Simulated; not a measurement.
# Ca3Li3Pb3, r2SCAN: a self-consistent calculation at fixed positions

Program: an electronic-structure code (development build), plane waves with its own PAW datasets. The cell is disordered. It was generated, and needn't be a real material.

## Input

Lengths are in Å, energies in eV and positions fractional. Keys for the starting density, mixing and convergence are left out.

```yaml
crystal:
  lattice:
    - [5.334685, -0.436912, -0.464108]
    - [0.399275, 6.67044, -0.348277]
    - [0.131922, 0.760062, 7.238579]
  atoms:
    - { symbol: Ca, position: [0.252622, 0.052496, 0.595494] }
    - { symbol: Ca, position: [0.289954, 0.388117, 0.166384] }
    - { symbol: Ca, position: [0.186423, 0.888357, 0.136159] }
    - { symbol: Li, position: [0.777453, 0.567646, 0.015376] }
    - { symbol: Li, position: [0.410492, 0.484084, 0.707217] }
    - { symbol: Li, position: [0.762621, 0.829354, 0.701494] }
    - { symbol: Pb, position: [0.940073, 0.530926, 0.471122] }
    - { symbol: Pb, position: [0.726221, 0.052744, 0.345071] }
    - { symbol: Pb, position: [0.661456, 0.152454, 0.931967] }
kpoints:
  mp_grid: { grid: [4, 3, 3], shift: [0.5, 0.5, 0.0] }
magnetization:
  spin_polarized: false
scf:
  occupations: { method: fermi_dirac }
  lower_state_search: "off"
hamiltonian:
  pseudopotentials: { kind: paw }
  xc: r2scan
basis:
  ecutwfc: 500
```

## Result

- Free energy: -41844.9488 eV per cell, -4649.4388 eV per atom (its zero depends on the PAW datasets)
- Energy extrapolated to zero smearing: -41844.8812 eV per cell
- Valence electrons: 81
- k-points at the start of the run: 18
- Spin: not polarised

Electrons near each atom are the smooth valence density's integral over a sphere (radii in Å: Ca 1.40, Li 1.40, Pb 1.40). The spheres may overlap, only waves up to 11 Å⁻¹ are summed, and the values aren't ionic charges.

| Atom | Electrons |
|---|---|
| Ca 1 | 8.38 |
| Ca 2 | 8.40 |
| Ca 3 | 8.39 |
| Li 4 | 2.52 |
| Li 5 | 2.48 |
| Li 6 | 2.60 |
| Pb 7 | 12.03 |
| Pb 8 | 12.13 |
| Pb 9 | 12.14 |

Long-wave Fourier components of the smooth valence density, as its integral over the cell times exp(-iG·r), in electrons:

| h k l | d, Å | Re | Im |
|---|---|---|---|
| 0 0 1 | 7.248 | -3.85 | -11.7 |
| 0 1 0 | 6.681 | 10.9 | -11.2 |
| 1 0 0 | 5.356 | 2.44 | 5.67 |
| 0 1 1 | 5.046 | 4.01 | -5.33 |
| 0 1 -1 | 4.790 | 3.20 | -4.68 |
| 1 0 -1 | 4.472 | -9.39 | 3.52 |
| 1 -1 0 | 4.207 | -12.8 | -5.53 |
| 1 0 1 | 4.160 | -13.5 | -6.42 |
| 1 1 0 | 4.152 | -4.64 | 14.4 |
| 1 -1 -1 | 3.793 | -5.03 | -1.31 |
| 1 1 -1 | 3.644 | 6.74 | 9.14 |
| 0 0 2 | 3.624 | 7.88 | -1.81 |
| 1 1 1 | 3.563 | 21.1 | 6.33 |
| 1 -1 1 | 3.501 | 6.09 | 3.55 |

This state isn't known to be the ground state.
